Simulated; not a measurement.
# Ge4Ti4Y4, a composed functional: a self-consistent calculation at fixed positions

Program: an electronic-structure code (development build), plane waves with its own PAW datasets. The cell is strained, with displaced atoms. It was generated, and needn't be a real material.

## Input

Lengths are in Å, energies in eV and positions fractional. Keys for the starting density, mixing and convergence are left out.

```yaml
crystal:
  lattice:
    - [0.087131, 8.098908, 0.013272]
    - [3.998053, 0.043565, -0.011265]
    - [2.042034, 2.034006, -7.566079]
  atoms:
    - { symbol: Ge, position: [0.048601, 0.149934, 0.737131] }
    - { symbol: Ge, position: [0.58951, 0.152111, 0.705349] }
    - { symbol: Ge, position: [0.436649, 0.877914, 0.27145] }
    - { symbol: Ge, position: [0.922812, 0.817577, 0.288412] }
    - { symbol: Ti, position: [0.289122, 0.966257, 0.99986] }
    - { symbol: Ti, position: [0.751444, 0.990041, 0.014596] }
    - { symbol: Ti, position: [0.988833, 0.47682, 0.010006] }
    - { symbol: Ti, position: [0.479177, 0.443303, 0.034626] }
    - { symbol: "Y", position: [0.162331, 0.30901, 0.37449] }
    - { symbol: "Y", position: [0.682385, 0.343839, 0.329733] }
    - { symbol: "Y", position: [0.337009, 0.657564, 0.662584] }
    - { symbol: "Y", position: [0.829441, 0.690177, 0.657084] }
kpoints:
  mp_grid: { grid: [3, 5, 3], shift: [0.5, 0.5, 0.0] }
magnetization:
  spin_polarized: false
scf:
  occupations: { method: fermi_dirac, width: 0.0618 }
  lower_state_search: "off"
hamiltonian:
  pseudopotentials: { kind: paw }
  xc: { exchange: b88, correlation: lda }
basis:
  ecutwfc: 420
```

## Result

- Free energy: -43105.7748 eV per cell, -3592.1479 eV per atom (its zero depends on the PAW datasets)
- Energy extrapolated to zero smearing: -43105.6665 eV per cell
- Valence electrons: 148
- k-points at the start of the run: 23
- Spin: not polarised

Electrons near each atom are the smooth valence density's integral over a sphere (radii in Å: Ge 1.40, Ti 1.40, Y 1.40). The spheres may overlap, only waves up to 11 Å⁻¹ are summed, and the values aren't ionic charges.

| Atom | Electrons |
|---|---|
| Ge 1 | 13.25 |
| Ge 2 | 13.26 |
| Ge 3 | 13.33 |
| Ge 4 | 13.29 |
| Ti 5 | 10.89 |
| Ti 6 | 10.91 |
| Ti 7 | 10.80 |
| Ti 8 | 11.05 |
| Y 9 | 8.98 |
| Y 10 | 9.10 |
| Y 11 | 8.94 |
| Y 12 | 9.06 |

Long-wave Fourier components of the smooth valence density, as its integral over the cell times exp(-iG·r), in electrons:

| h k l | d, Å | Re | Im |
|---|---|---|---|
| 1 0 0 | 7.829 | -0.92 | 4.62 |
| 0 0 1 | 7.564 | 12.3 | -3.16 |
| 1 0 1 | 6.304 | -2.19 | 2.00 |
| 1 0 -1 | 4.855 | -2.96 | -4.90 |
| 2 0 0 | 3.914 | 14.1 | 9.21 |
| 2 0 1 | 3.908 | 18.4 | 7.07 |
| 0 1 1 | 3.870 | 17.8 | 0.25 |
| 0 1 0 | 3.859 | 13.3 | -2.17 |
| 1 0 2 | 3.808 | 2.65 | 3.58 |
| 0 0 2 | 3.782 | -16.5 | -5.75 |
| 1 1 1 | 3.592 | -0.07 | 5.13 |
| 1 -1 0 | 3.527 | -4.25 | -0.39 |
| 1 1 0 | 3.400 | -3.42 | 2.28 |
| 1 -1 -1 | 3.359 | 2.54 | -0.73 |

This state isn't known to be the ground state.
